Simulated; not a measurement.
# F12Tl2Pd2, a composed functional: a self-consistent calculation at fixed positions

Program: an electronic-structure code (development build), plane waves with its own PAW datasets. The cell is a known structure type with other elements put in, then strained and with its atoms displaced. It was generated, and needn't be a real material.

## Input

Lengths are in Å, energies in eV and positions fractional. Keys for the starting density, mixing and convergence are left out.

```yaml
crystal:
  lattice:
    - [2.559158, 4.610485, 0.014765]
    - [-5.348637, 0.010161, -0.00342]
    - [-2.403933, -1.317371, 10.039995]
  atoms:
    - { symbol: F, position: [0.347247, 0.934146, 0.128776] }
    - { symbol: F, position: [0.666803, 0.060521, 0.881669] }
    - { symbol: F, position: [0.011473, 0.487034, 0.355713] }
    - { symbol: F, position: [0.962269, 0.523359, 0.629149] }
    - { symbol: Tl, position: [0.47507, 0.494611, 0.508514] }
    - { symbol: F, position: [0.750714, 0.866661, 0.374797] }
    - { symbol: F, position: [0.258495, 0.13178, 0.641062] }
    - { symbol: Tl, position: [0.956658, 0.993827, 0.989931] }
    - { symbol: F, position: [0.413172, 0.167197, 0.370374] }
    - { symbol: F, position: [0.579178, 0.826913, 0.642456] }
    - { symbol: F, position: [0.977213, 0.275473, 0.137601] }
    - { symbol: F, position: [0.012255, 0.712821, 0.876316] }
    - { symbol: F, position: [0.660005, 0.533515, 0.142715] }
    - { symbol: F, position: [0.345606, 0.453413, 0.872461] }
    - { symbol: Pd, position: [0.719528, 0.235814, 0.246138] }
    - { symbol: Pd, position: [0.307603, 0.77783, 0.745408] }
kpoints:
  mp_grid: { grid: [4, 4, 2], shift: [0.5, 0.0, 0.0] }
magnetization:
  spin_polarized: false
scf:
  occupations: { method: gaussian, width: 0.0242 }
  lower_state_search: "off"
hamiltonian:
  pseudopotentials: { kind: paw }
  xc: { exchange: b88, correlation: pbe }
basis:
  ecutwfc: 420
```

## Result

- Free energy: -46660.3374 eV per cell, -2916.2711 eV per atom (its zero depends on the PAW datasets)
- Energy extrapolated to zero smearing: -46660.3352 eV per cell
- Valence electrons: 146
- k-points at the start of the run: 16
- Spin: not polarised

Electrons near each atom are the smooth valence density's integral over a sphere (radii in Å: F 0.96, Tl 1.40, Pd 1.40). The spheres may overlap, only waves up to 11 Å⁻¹ are summed, and the values aren't ionic charges.

| Atom | Electrons |
|---|---|
| F 1 | 6.59 |
| F 2 | 6.77 |
| F 3 | 6.69 |
| F 4 | 6.63 |
| Tl 5 | 11.09 |
| F 6 | 6.62 |
| F 7 | 6.68 |
| Tl 8 | 11.37 |
| F 9 | 6.61 |
| F 10 | 6.71 |
| F 11 | 6.71 |
| F 12 | 6.63 |
| F 13 | 6.71 |
| F 14 | 6.64 |
| Pd 15 | 17.85 |
| Pd 16 | 17.47 |

Long-wave Fourier components of the smooth valence density, as its integral over the cell times exp(-iG·r), in electrons:

| h k l | d, Å | Re | Im |
|---|---|---|---|
| 0 0 1 | 10.045 | 0.94 | 0.63 |
| 0 0 2 | 5.023 | -17.5 | -1.00 |
| 0 1 0 | 4.632 | 2.66 | 0.13 |
| 1 0 0 | 4.578 | -8.02 | 3.19 |
| 1 -1 -1 | 4.498 | 5.09 | -0.22 |
| 0 1 1 | 4.459 | -18.5 | 1.39 |
| 1 -1 0 | 4.415 | -17.4 | 2.71 |
| 1 0 -1 | 4.382 | -15.3 | 7.19 |
| 0 1 -1 | 3.992 | 46.5 | -2.42 |
| 1 0 1 | 3.978 | 45.4 | 0.79 |
| 1 -1 -2 | 3.852 | 45.3 | -0.89 |
| 1 -1 1 | 3.701 | -9.12 | 4.54 |
| 0 1 2 | 3.681 | -2.59 | 2.44 |
| 1 0 -2 | 3.621 | 9.90 | -2.11 |

This state isn't known to be the ground state.
